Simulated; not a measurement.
# Li4H4Rh, BLYP: a self-consistent calculation at fixed positions

Program: an electronic-structure code (development build), plane waves with its own PAW datasets. The cell is a slab in vacuum. It was generated, and needn't be a real material.

## Input

Lengths are in Å, energies in eV and positions fractional. Keys for the starting density, mixing and convergence are left out.

```yaml
crystal:
  lattice:
    - [5.091744, 0.0, 0.0]
    - [-0.909997, 4.781372, 0.0]
    - [0.0, 0.0, 19.70223905]
  atoms:
    - { symbol: Li, position: [0.379995, 0.326616, 0.54474087] }
    - { symbol: Li, position: [0.641332, 0.88601, 0.56857695] }
    - { symbol: Li, position: [0.864621, 0.299868, 0.46424744] }
    - { symbol: Li, position: [0.621574, 0.755737, 0.43142305] }
    - { symbol: H, position: [0.991498, 0.105667, 0.55355609] }
    - { symbol: H, position: [0.824124, 0.571683, 0.51967683] }
    - { symbol: H, position: [0.294609, 0.596122, 0.4515439] }
    - { symbol: H, position: [0.472856, 0.100357, 0.48934033] }
    - { symbol: Rh, position: [0.1453, 0.835073, 0.5036312] }
kpoints:
  mp_grid: { grid: [4, 4, 1], shift: [0.0, 0.5, 0.0] }
magnetization:
  spin_polarized: false
scf:
  occupations: { method: gaussian, width: 0.0108 }
  lower_state_search: "off"
hamiltonian:
  pseudopotentials: { kind: paw }
  xc: blyp
efield:
  axis: 3
  dipole_correction: true
basis:
  ecutwfc: 420
```

## Result

- Free energy: -7302.1352 eV per cell, -811.3484 eV per atom (its zero depends on the PAW datasets)
- Energy extrapolated to zero smearing: -7302.1352 eV per cell
- Valence electrons: 33
- k-points at the start of the run: 8
- Spin: not polarised

Electrons near each atom are the smooth valence density's integral over a sphere (radii in Å: Li 1.40, H 0.66, Rh 1.40). The spheres may overlap, only waves up to 11 Å⁻¹ are summed, and the values aren't ionic charges.

| Atom | Electrons |
|---|---|
| Li 1 | 2.74 |
| Li 2 | 2.57 |
| Li 3 | 2.65 |
| Li 4 | 2.57 |
| H 5 | 0.64 |
| H 6 | 0.65 |
| H 7 | 0.66 |
| H 8 | 0.66 |
| Rh 9 | 16.14 |

Long-wave Fourier components of the smooth valence density, as its integral over the cell times exp(-iG·r), in electrons:

| h k l | d, Å | Re | Im |
|---|---|---|---|
| 0 0 1 | 19.702 | -31.7 | 0.63 |
| 0 0 2 | 9.851 | 28.3 | -1.19 |
| 0 0 3 | 6.567 | -23.6 | 1.60 |
| 1 0 0 | 5.002 | 5.84 | -8.19 |
| 0 0 4 | 4.926 | 18.3 | -1.83 |
| 1 0 1 | 4.848 | -5.41 | 8.29 |
| 1 0 -1 | 4.848 | -6.55 | 8.29 |
| 0 1 0 | 4.781 | 7.15 | 11.6 |
| 0 1 1 | 4.646 | -6.60 | -10.3 |
| 0 1 -1 | 4.646 | -7.32 | -12.2 |
| 1 0 2 | 4.460 | 5.27 | -8.55 |
| 1 0 -2 | 4.460 | 7.45 | -8.54 |
| 0 1 2 | 4.301 | 5.84 | 8.55 |
| 0 1 -2 | 4.301 | 7.04 | 12.1 |

This state isn't known to be the ground state.
